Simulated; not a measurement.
# Bi2Pd2Li4Ag2Al2, r2SCAN: a self-consistent calculation at fixed positions

Program: an electronic-structure code (development build), plane waves with its own PAW datasets. The cell is a stack of two films. It was generated, and needn't be a real material.

## Input

Lengths are in Å, energies in eV and positions fractional. Keys for the starting density, mixing and convergence are left out.

```yaml
crystal:
  lattice:
    - [4.423447, 0.033101, 0.067658]
    - [2.183057, -3.706129, -0.013397]
    - [0.203606, 0.164106, 13.030914]
  atoms:
    - { symbol: Bi, position: [0.416387, 0.561304, 0.358961] }
    - { symbol: Bi, position: [0.104631, 0.217116, 0.155331] }
    - { symbol: Pd, position: [0.785841, 0.897254, 0.268151] }
    - { symbol: Pd, position: [0.713313, 0.906105, 0.054565] }
    - { symbol: Li, position: [0.073755, 0.120941, 0.460051] }
    - { symbol: Li, position: [0.407892, 0.461157, 0.749553] }
    - { symbol: Ag, position: [0.774249, 0.818658, 0.604179] }
    - { symbol: Ag, position: [0.084738, 0.123688, 0.884587] }
    - { symbol: Al, position: [0.104901, 0.120563, 0.668613] }
    - { symbol: Al, position: [0.414646, 0.475826, 0.970389] }
    - { symbol: Li, position: [0.399404, 0.479727, 0.536979] }
    - { symbol: Li, position: [0.750241, 0.800308, 0.830904] }
kpoints:
  mp_grid: { grid: [5, 5, 2], shift: [0.5, 0.0, 0.5] }
magnetization:
  spin_polarized: false
scf:
  occupations: { method: fermi_dirac }
  lower_state_search: "off"
hamiltonian:
  pseudopotentials: { kind: paw }
  xc: r2scan
basis:
  ecutwfc: 500
```

## Result

- Free energy: -55904.7748 eV per cell, -4658.7312 eV per atom (its zero depends on the PAW datasets)
- Energy extrapolated to zero smearing: -55904.7011 eV per cell
- Valence electrons: 122
- k-points at the start of the run: 25
- Spin: not polarised

Electrons near each atom are the smooth valence density's integral over a sphere (radii in Å: Bi 1.40, Pd 1.40, Li 1.40, Ag 1.40, Al 1.40). The spheres may overlap, only waves up to 11 Å⁻¹ are summed, and the values aren't ionic charges.

| Atom | Electrons |
|---|---|
| Bi 1 | 13.03 |
| Bi 2 | 12.86 |
| Pd 3 | 17.36 |
| Pd 4 | 17.41 |
| Li 5 | 2.85 |
| Li 6 | 2.78 |
| Ag 7 | 18.18 |
| Ag 8 | 18.15 |
| Al 9 | 2.05 |
| Al 10 | 2.03 |
| Li 11 | 3.15 |
| Li 12 | 2.82 |

Long-wave Fourier components of the smooth valence density, as its integral over the cell times exp(-iG·r), in electrons:

| h k l | d, Å | Re | Im |
|---|---|---|---|
| 0 0 1 | 13.023 | 9.80 | -14.6 |
| 0 0 2 | 6.512 | -2.55 | -4.25 |
| 0 0 3 | 4.341 | 5.46 | 19.3 |
| 1 0 0 | 3.826 | 12.3 | 20.3 |
| 1 1 0 | 3.777 | -15.7 | 9.63 |
| 0 1 0 | 3.721 | 29.2 | 11.8 |
| 1 0 1 | 3.711 | 17.5 | 2.60 |
| 1 1 1 | 3.641 | 4.15 | -13.1 |
| 1 0 -1 | 3.632 | 7.33 | -8.76 |
| 1 1 -1 | 3.615 | -18.4 | -13.2 |
| 0 1 -1 | 3.602 | 14.9 | -15.7 |
| 0 1 1 | 3.555 | 21.5 | -16.8 |
| 1 0 2 | 3.357 | 18.8 | 0.17 |
| 1 1 2 | 3.287 | 11.7 | 26.2 |

This state isn't known to be the ground state.
